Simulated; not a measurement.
# IrF6O2, r2SCAN: a self-consistent calculation at fixed positions

Program: an electronic-structure code (development build), plane waves with its own PAW datasets. The cell is a known structure type with other elements put in, at an estimated volume. It was generated, and needn't be a real material.

## Input

Lengths are in Å, energies in eV and positions fractional. Keys for the starting density, mixing and convergence are left out.

```yaml
crystal:
  lattice:
    - [5.001072, 0.0, 0.0]
    - [1.067628, 4.94049, 0.0]
    - [0.030382, 1.008798, 4.959286]
  atoms:
    - { symbol: Ir, position: [0.0, 0.0, 0.0] }
    - { symbol: F, position: [0.08929, 0.23128, 0.68493] }
    - { symbol: F, position: [0.91071, 0.76872, 0.31507] }
    - { symbol: O, position: [0.5379, 0.57518, 0.55197] }
    - { symbol: O, position: [0.4621, 0.42482, 0.44803] }
    - { symbol: F, position: [0.22848, 0.6859, 0.90448] }
    - { symbol: F, position: [0.77152, 0.3141, 0.09552] }
    - { symbol: F, position: [0.29551, 0.05159, 0.19543] }
    - { symbol: F, position: [0.70449, 0.94841, 0.80457] }
kpoints:
  mp_grid: { grid: [4, 4, 4], shift: [0.0, 0.5, 0.5] }
magnetization:
  spin_polarized: false
scf:
  occupations: { method: fermi_dirac, width: 0.0338 }
  lower_state_search: "off"
hamiltonian:
  pseudopotentials: { kind: paw }
  xc: r2scan
basis:
  ecutwfc: 500
```

## Result

- Free energy: -17931.4077 eV per cell, -1992.3786 eV per atom (its zero depends on the PAW datasets)
- Energy extrapolated to zero smearing: -17931.3682 eV per cell
- Valence electrons: 71
- k-points at the start of the run: 32
- Spin: not polarised

Electrons near each atom are the smooth valence density's integral over a sphere (radii in Å: Ir 1.40, F 0.96, O 0.95). The spheres may overlap, only waves up to 11 Å⁻¹ are summed, and the values aren't ionic charges.

| Atom | Electrons |
|---|---|
| Ir 1 | 16.82 |
| F 2 | 6.70 |
| F 3 | 6.70 |
| O 4 | 6.06 |
| O 5 | 6.06 |
| F 6 | 6.69 |
| F 7 | 6.69 |
| F 8 | 6.70 |
| F 9 | 6.70 |

Long-wave Fourier components of the smooth valence density, as its integral over the cell times exp(-iG·r), in electrons:

| h k l | d, Å | Re | Im |
|---|---|---|---|
| 0 0 1 | 4.959 | 13.3 | 0.00 |
| 1 0 0 | 4.885 | 12.2 | 0.00 |
| 0 1 0 | 4.841 | 12.7 | 0.00 |
| 1 1 0 | 3.879 | 16.9 | 0.00 |
| 0 1 1 | 3.871 | 18.6 | 0.00 |
| 1 0 -1 | 3.546 | 14.5 | 0.00 |
| 1 0 1 | 3.418 | 16.1 | 0.00 |
| 1 1 1 | 3.269 | 11.2 | 0.00 |
| 0 1 -1 | 3.163 | 16.8 | 0.00 |
| 1 -1 0 | 3.121 | 14.8 | 0.00 |
| 1 1 -1 | 2.879 | 11.5 | 0.00 |
| 1 -1 -1 | 2.843 | 10.5 | 0.00 |
| 0 0 2 | 2.480 | 2.96 | 0.00 |
| 1 -1 1 | 2.477 | -26.5 | 0.00 |

This state isn't known to be the ground state.
